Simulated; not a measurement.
# RhTe, a composed functional: a self-consistent calculation at fixed positions

Program: an electronic-structure code (development build), plane waves with its own PAW datasets. The cell is a known structure type with other elements put in, then strained and with its atoms displaced. It was generated, and needn't be a real material.

## Input

Lengths are in Å, energies in eV and positions fractional. Keys for the starting density, mixing and convergence are left out.

```yaml
crystal:
  lattice:
    - [3.469348, 0.020512, -0.007835]
    - [0.020512, 3.611695, -0.012016]
    - [-0.007835, -0.012016, 3.638756]
  atoms:
    - { symbol: Rh, position: [0.936133, 0.932223, 0.997161] }
    - { symbol: Te, position: [0.513152, 0.530433, 0.474801] }
kpoints:
  mp_grid: { grid: [5, 5, 5], shift: [0.0, 0.5, 0.0] }
magnetization:
  spin_polarized: false
scf:
  occupations: { method: fermi_dirac }
  lower_state_search: "off"
hamiltonian:
  pseudopotentials: { kind: paw }
  xc: { exchange: { slater: 0.77, rpbe: 0.23 }, correlation: vwn5 }
basis:
  ecutwfc: 420
```

## Result

- Free energy: -13198.9951 eV per cell, -6599.4975 eV per atom (its zero depends on the PAW datasets)
- Energy extrapolated to zero smearing: -13198.9590 eV per cell
- Valence electrons: 33
- k-points at the start of the run: 63
- Spin: not polarised

Electrons near each atom are the smooth valence density's integral over a sphere (radii in Å: Rh 1.40, Te 1.40). The spheres may overlap, only waves up to 11 Å⁻¹ are summed, and the values aren't ionic charges.

| Atom | Electrons |
|---|---|
| Rh 1 | 15.97 |
| Te 2 | 13.97 |

Long-wave Fourier components of the smooth valence density, as its integral over the cell times exp(-iG·r), in electrons:

| h k l | d, Å | Re | Im |
|---|---|---|---|
| 0 0 1 | 3.639 | 1.64 | -1.50 |
| 0 1 0 | 3.611 | 0.57 | 7.15 |
| 1 0 0 | 3.469 | 0.55 | 5.56 |
| 0 1 -1 | 2.572 | 16.0 | 0.98 |
| 0 1 1 | 2.555 | 16.3 | 3.72 |
| 1 1 0 | 2.516 | 13.6 | 4.61 |
| 1 0 -1 | 2.516 | 16.0 | 1.55 |
| 1 0 1 | 2.505 | 16.0 | 4.28 |
| 1 -1 0 | 2.487 | 16.7 | 0.61 |
| 1 1 -1 | 2.077 | -0.87 | 7.73 |
| 1 1 1 | 2.062 | -1.57 | 5.93 |
| 1 -1 1 | 2.055 | 0.95 | -1.68 |
| 1 -1 -1 | 2.052 | 0.73 | 0.02 |
| 0 0 2 | 1.819 | 10.7 | 1.83 |

This state isn't known to be the ground state.
